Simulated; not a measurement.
# RbHgF3, a composed functional: a self-consistent calculation at fixed positions

Program: an electronic-structure code (development build), plane waves with its own PAW datasets. The cell is strained, with displaced atoms. It was generated, and needn't be a real material.

## Input

Lengths are in Å, energies in eV and positions fractional. Keys for the starting density, mixing and convergence are left out.

```yaml
crystal:
  lattice:
    - [4.404921, -0.011959, -0.04642]
    - [-0.011959, 4.47309, 0.043395]
    - [-0.04642, 0.043395, 4.478881]
  atoms:
    - { symbol: Rb, position: [0.966846, 0.081971, 0.977284] }
    - { symbol: Hg, position: [0.502439, 0.484068, 0.450267] }
    - { symbol: F, position: [0.024261, 0.549076, 0.444814] }
    - { symbol: F, position: [0.476986, 0.984271, 0.587195] }
    - { symbol: F, position: [0.472708, 0.459726, 0.956399] }
kpoints:
  mp_grid: { grid: [4, 4, 4], shift: [0.5, 0.5, 0.0] }
magnetization:
  spin_polarized: false
scf:
  occupations: { method: fermi_dirac }
  lower_state_search: "off"
hamiltonian:
  pseudopotentials: { kind: paw }
  xc: { exchange: r2scan, correlation: pbe }
basis:
  ecutwfc: 500
```

## Result

- Free energy: -19534.8718 eV per cell, -3906.9744 eV per atom (its zero depends on the PAW datasets)
- Energy extrapolated to zero smearing: -19534.8718 eV per cell
- Valence electrons: 50
- k-points at the start of the run: 32
- Spin: not polarised

Electrons near each atom are the smooth valence density's integral over a sphere (radii in Å: Rb 1.40, Hg 1.40, F 0.96). The spheres may overlap, only waves up to 11 Å⁻¹ are summed, and the values aren't ionic charges.

| Atom | Electrons |
|---|---|
| Rb 1 | 7.48 |
| Hg 2 | 18.45 |
| F 3 | 6.74 |
| F 4 | 6.71 |
| F 5 | 6.73 |

Long-wave Fourier components of the smooth valence density, as the integral over the cell of the density times exp(-iG·r), in electrons:

| h k l | d, Å | Re | Im |
|---|---|---|---|
| 0 0 1 | 4.478 | -14.3 | -1.06 |
| 0 1 0 | 4.472 | -16.3 | -3.60 |
| 1 0 0 | 4.404 | -16.1 | -1.49 |
| 0 1 1 | 3.195 | 11.8 | 3.47 |
| 1 0 -1 | 3.173 | 10.5 | 3.04 |
| 1 -1 0 | 3.146 | 10.6 | -0.20 |
| 0 1 -1 | 3.134 | 10.4 | -12.2 |
| 1 1 0 | 3.130 | 11.6 | 3.25 |
| 1 0 1 | 3.108 | 11.0 | -0.50 |
| 1 -1 -1 | 2.609 | 6.77 | 6.62 |
| 1 1 -1 | 2.567 | 4.38 | 1.75 |
| 1 1 1 | 2.564 | 6.87 | -3.60 |
| 1 -1 1 | 2.540 | 5.18 | 1.33 |
| 0 0 2 | 2.239 | 19.3 | 7.42 |

This state isn't known to be the ground state.
